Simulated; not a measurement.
# P2Pd2Ba, a composed functional: a self-consistent calculation at fixed positions

Program: an electronic-structure code (development build), plane waves with its own PAW datasets. The cell is a known structure type with other elements put in, at an estimated volume. It was generated, and needn't be a real material.

## Input

Lengths are in Å, energies in eV and positions fractional. Keys for the starting density, mixing and convergence are left out.

```yaml
crystal:
  lattice:
    - [0.0, 3.93566833, 0.0]
    - [3.93566833, 0.0, 0.0]
    - [1.96783466, 1.96783466, -6.2695423]
  atoms:
    - { symbol: P, position: [0.3523, 0.3523, 0.2954], spin: 0.0 }
    - { symbol: P, position: [0.6477, 0.6477, 0.7046], spin: 0.0 }
    - { symbol: Pd, position: [0.75, 0.25, 0.5], spin: 1.0 }
    - { symbol: Pd, position: [0.25, 0.75, 0.5], spin: -1.0 }
    - { symbol: Ba, position: [0.0, 0.0, 0.0], spin: 0.0 }
kpoints:
  mp_grid: { grid: [3, 3, 2], shift: [0, 0, 0] }
magnetization:
  spin_polarized: true
scf:
  occupations: { method: gaussian, width: 0.2338 }
hamiltonian:
  pseudopotentials: { kind: paw }
  xc:
    exchange: pbe
    correlation: pbe
    exx: { coeff: 0.192, omega: 0.164 }
basis:
  ecutwfc: 420
```

## Result

The hybrid ran on the mesh above. Its free energy and density were then corrected to a 5×5×3 mesh, by adding the change that a PBE run showed between the two meshes.

- Free energy: -21418.3427 eV per cell, -4283.6685 eV per atom (its zero depends on the PAW datasets)
- Valence electrons: 56
- k-points at the start of the run: 8
- Spin: collinear
- Total spin moment of the cell: about -0.7 μB

Electrons near each atom are the smooth valence density's integral over a sphere (radii in Å: P 1.39, Pd 1.40, Ba 1.40). The spheres may overlap, only waves up to 11 Å⁻¹ are summed, and the values aren't ionic charges. The spin moments are the program's own, from other spheres that don't overlap.

| Atom | Electrons | Spin moment, μB |
|---|---|---|
| P 1 | 4.92 | -0.08 |
| P 2 | 4.92 | -0.08 |
| Pd 3 | 17.77 | -0.12 |
| Pd 4 | 17.77 | -0.12 |
| Ba 5 | 7.39 | -0.03 |

Long-wave Fourier components of the smooth valence density, as its integral over the cell times exp(-iG·r), in electrons:

| h k l | d, Å | Re | Im |
|---|---|---|---|
| 0 0 1 | 6.269 | -27.0 | 0.00 |
| 0 1 0 | 3.755 | 1.65 | 0.00 |
| 0 1 1 | 3.755 | 1.65 | 0.00 |
| 1 0 0 | 3.755 | 1.65 | 0.00 |
| 1 0 1 | 3.755 | 1.65 | 0.00 |
| 0 0 2 | 3.135 | 24.3 | 0.00 |
| 0 1 2 | 2.865 | 5.99 | 0.00 |
| 0 1 -1 | 2.865 | 5.98 | 0.00 |
| 1 0 2 | 2.865 | 5.99 | 0.00 |
| 1 0 -1 | 2.865 | 5.98 | 0.00 |
| 1 1 1 | 2.783 | -16.0 | 0.00 |
| 1 -1 0 | 2.783 | -16.0 | 0.00 |
| 1 1 0 | 2.544 | 21.9 | 0.00 |
| 1 1 2 | 2.544 | 21.9 | 0.00 |

This state isn't known to be the ground state.
